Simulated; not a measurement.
# Sb2Lu, PBE: a self-consistent calculation at fixed positions

Program: an electronic-structure code (development build), plane waves with its own PAW datasets. The cell is a known structure type with other elements put in, at an estimated volume. It was generated, and needn't be a real material.

## Input

Lengths are in Å, energies in eV and positions fractional. Keys for the starting density, mixing and convergence are left out.

```yaml
crystal:
  lattice:
    - [0.0, 4.55407, 0.0]
    - [4.55407, 0.0, 0.0]
    - [2.277035, 2.277035, -5.571432]
  atoms:
    - { symbol: Sb, position: [0.75, 0.25, 0.5] }
    - { symbol: Sb, position: [0.25, 0.75, 0.5] }
    - { symbol: Lu, position: [0.0, 0.0, 0.0] }
kpoints:
  mp_grid: { grid: [4, 4, 3], shift: [0.0, 0.0, 0.0] }
magnetization:
  spin_polarized: false
scf:
  occupations: { method: fermi_dirac }
  lower_state_search: "off"
hamiltonian:
  pseudopotentials: { kind: paw }
  xc: pbe
basis:
  ecutwfc: 420
```

## Result

- Free energy: -27701.5913 eV per cell, -9233.8638 eV per atom (its zero depends on the PAW datasets)
- Energy extrapolated to zero smearing: -27701.5715 eV per cell
- Valence electrons: 55
- k-points at the start of the run: 17
- Spin: not polarised

Electrons near each atom are the smooth valence density's integral over a sphere (radii in Å: Sb 1.40, Lu 1.40). The spheres may overlap, only waves up to 11 Å⁻¹ are summed, and the values aren't ionic charges.

| Atom | Electrons |
|---|---|
| Sb 1 | 12.96 |
| Sb 2 | 12.96 |
| Lu 3 | 22.52 |

Long-wave Fourier components of the smooth valence density, as its integral over the cell times exp(-iG·r), in electrons:

| h k l | d, Å | Re | Im |
|---|---|---|---|
| 0 0 1 | 5.571 | -3.41 | 0.00 |
| 0 1 0 | 4.216 | 19.9 | 0.00 |
| 0 1 1 | 4.216 | 19.9 | 0.00 |
| 1 0 0 | 4.216 | 19.9 | 0.00 |
| 1 0 1 | 4.216 | 19.9 | 0.00 |
| 1 1 1 | 3.220 | -1.02 | 0.00 |
| 1 -1 0 | 3.220 | -1.03 | 0.00 |
| 0 1 2 | 2.878 | 16.6 | 0.00 |
| 0 1 -1 | 2.878 | 16.6 | 0.00 |
| 1 0 2 | 2.878 | 16.6 | 0.00 |
| 1 0 -1 | 2.878 | 16.6 | 0.00 |
| 1 1 0 | 2.788 | 32.9 | 0.00 |
| 1 1 2 | 2.788 | 32.9 | 0.00 |
| 1 -1 1 | 2.788 | 32.9 | 0.00 |

This state isn't known to be the ground state.
